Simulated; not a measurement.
# MoSi2Ag, PBE: a self-consistent calculation at fixed positions

Program: an electronic-structure code (development build), plane waves with its own PAW datasets. The cell is a known structure type with other elements put in, at an estimated volume. It was generated, and needn't be a real material.

## Input

Lengths are in Å, energies in eV and positions fractional. Keys for the starting density, mixing and convergence are left out.

```yaml
crystal:
  lattice:
    - [3.367529, 0.0, 0.0]
    - [-1.683765, 2.916371, 0.0]
    - [0.0, -1.944243, 6.960689]
  atoms:
    - { symbol: Mo, position: [0.5, 0.0, 0.5] }
    - { symbol: Si, position: [0.1119, 0.2238, 0.3357] }
    - { symbol: Si, position: [0.8881, 0.7762, 0.6643] }
    - { symbol: Ag, position: [0.0, 0.0, 0.0] }
kpoints:
  mp_grid: { grid: [6, 6, 3], shift: [0.0, 0.0, 0.0] }
magnetization:
  spin_polarized: false
scf:
  occupations: { method: tetrahedron }
  lower_state_search: "off"
hamiltonian:
  pseudopotentials: { kind: paw }
  xc: pbe
basis:
  ecutwfc: 420
```

## Result

- Free energy: -13813.9829 eV per cell, -3453.4957 eV per atom (its zero depends on the PAW datasets)
- Valence electrons: 41
- k-points at the start of the run: 34
- Spin: not polarised

Electrons near each atom are the smooth valence density's integral over a sphere (radii in Å: Mo 1.40, Si 1.40, Ag 1.40). The spheres may overlap, only waves up to 11 Å⁻¹ are summed, and the values aren't ionic charges.

| Atom | Electrons |
|---|---|
| Mo 1 | 13.75 |
| Si 2 | 4.16 |
| Si 3 | 4.16 |
| Ag 4 | 18.14 |

Long-wave Fourier components of the smooth valence density, as its integral over the cell times exp(-iG·r), in electrons:

| h k l | d, Å | Re | Im |
|---|---|---|---|
| 0 0 1 | 6.961 | 1.78 | 0.00 |
| 0 0 2 | 3.480 | 21.4 | 0.00 |
| 0 1 -1 | 2.888 | 6.13 | 0.00 |
| 1 0 0 | 2.888 | 6.13 | 0.00 |
| 1 -1 0 | 2.888 | 6.13 | 0.00 |
| 1 -1 1 | 2.809 | 19.5 | 0.00 |
| 0 1 0 | 2.809 | 19.5 | 0.00 |
| 1 0 -1 | 2.809 | 19.5 | 0.00 |
| 0 1 -2 | 2.546 | 16.3 | 0.00 |
| 1 0 1 | 2.546 | 16.3 | 0.00 |
| 1 -1 -1 | 2.546 | 16.3 | 0.00 |
| 0 1 1 | 2.391 | 3.73 | 0.00 |
| 1 0 -2 | 2.391 | 3.73 | 0.00 |
| 1 -1 2 | 2.391 | 3.73 | 0.00 |

This state isn't known to be the ground state.
